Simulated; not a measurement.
# Sn2ScNi2, PBE: a self-consistent calculation at fixed positions

Program: an electronic-structure code (development build), plane waves with its own PAW datasets. The cell is a known structure type with other elements put in, then strained and with its atoms displaced. It was generated, and needn't be a real material.

## Input

Lengths are in Å, energies in eV and positions fractional. Keys for the starting density, mixing and convergence are left out.

```yaml
crystal:
  lattice:
    - [-0.011452, 4.164872, -0.001338]
    - [4.133818, -0.011452, 0.016652]
    - [2.04214, 2.07824, -4.728221]
  atoms:
    - { symbol: Sn, position: [0.319407, 0.357601, 0.296867] }
    - { symbol: Sn, position: [0.616074, 0.665508, 0.75166] }
    - { symbol: Sc, position: [0.984522, 0.003066, 0.994658] }
    - { symbol: Ni, position: [0.755013, 0.24341, 0.499084] }
    - { symbol: Ni, position: [0.262278, 0.712531, 0.493109] }
kpoints:
  mp_grid: { grid: [5, 5, 4], shift: [0.0, 0.0, 0.5] }
magnetization:
  spin_polarized: false
scf:
  occupations: { method: fermi_dirac }
  lower_state_search: "off"
hamiltonian:
  pseudopotentials: { kind: paw }
  xc: pbe
basis:
  ecutwfc: 420
```

## Result

- Free energy: -25862.7485 eV per cell, -5172.5497 eV per atom (its zero depends on the PAW datasets)
- Energy extrapolated to zero smearing: -25862.7028 eV per cell
- Valence electrons: 75
- k-points at the start of the run: 50
- Spin: not polarised

Electrons near each atom are the smooth valence density's integral over a sphere (radii in Å: Sn 1.40, Sc 1.40, Ni 1.38). The spheres may overlap, only waves up to 11 Å⁻¹ are summed, and the values aren't ionic charges.

| Atom | Electrons |
|---|---|
| Sn 1 | 13.16 |
| Sn 2 | 12.80 |
| Sc 3 | 9.46 |
| Ni 4 | 18.32 |
| Ni 5 | 18.30 |

Long-wave Fourier components of the smooth valence density, as its integral over the cell times exp(-iG·r), in electrons:

| h k l | d, Å | Re | Im |
|---|---|---|---|
| 0 0 1 | 4.736 | -26.5 | -0.03 |
| 1 0 1 | 3.813 | -6.29 | 0.29 |
| 1 0 0 | 3.812 | -4.61 | -1.56 |
| 0 1 0 | 3.800 | -6.42 | 0.25 |
| 0 1 1 | 3.777 | -3.00 | 3.86 |
| 1 -1 0 | 2.942 | -4.86 | 10.3 |
| 1 1 1 | 2.926 | -4.99 | -2.60 |
| 0 1 -1 | 2.519 | 19.5 | 0.91 |
| 1 0 2 | 2.517 | 16.5 | -0.24 |
| 1 0 -1 | 2.515 | 17.7 | 4.47 |
| 1 -1 1 | 2.506 | 27.1 | -3.70 |
| 0 1 2 | 2.499 | 11.8 | -4.29 |
| 1 1 0 | 2.495 | 25.4 | 1.93 |
| 1 -1 -1 | 2.492 | 27.7 | -5.50 |

This state isn't known to be the ground state.
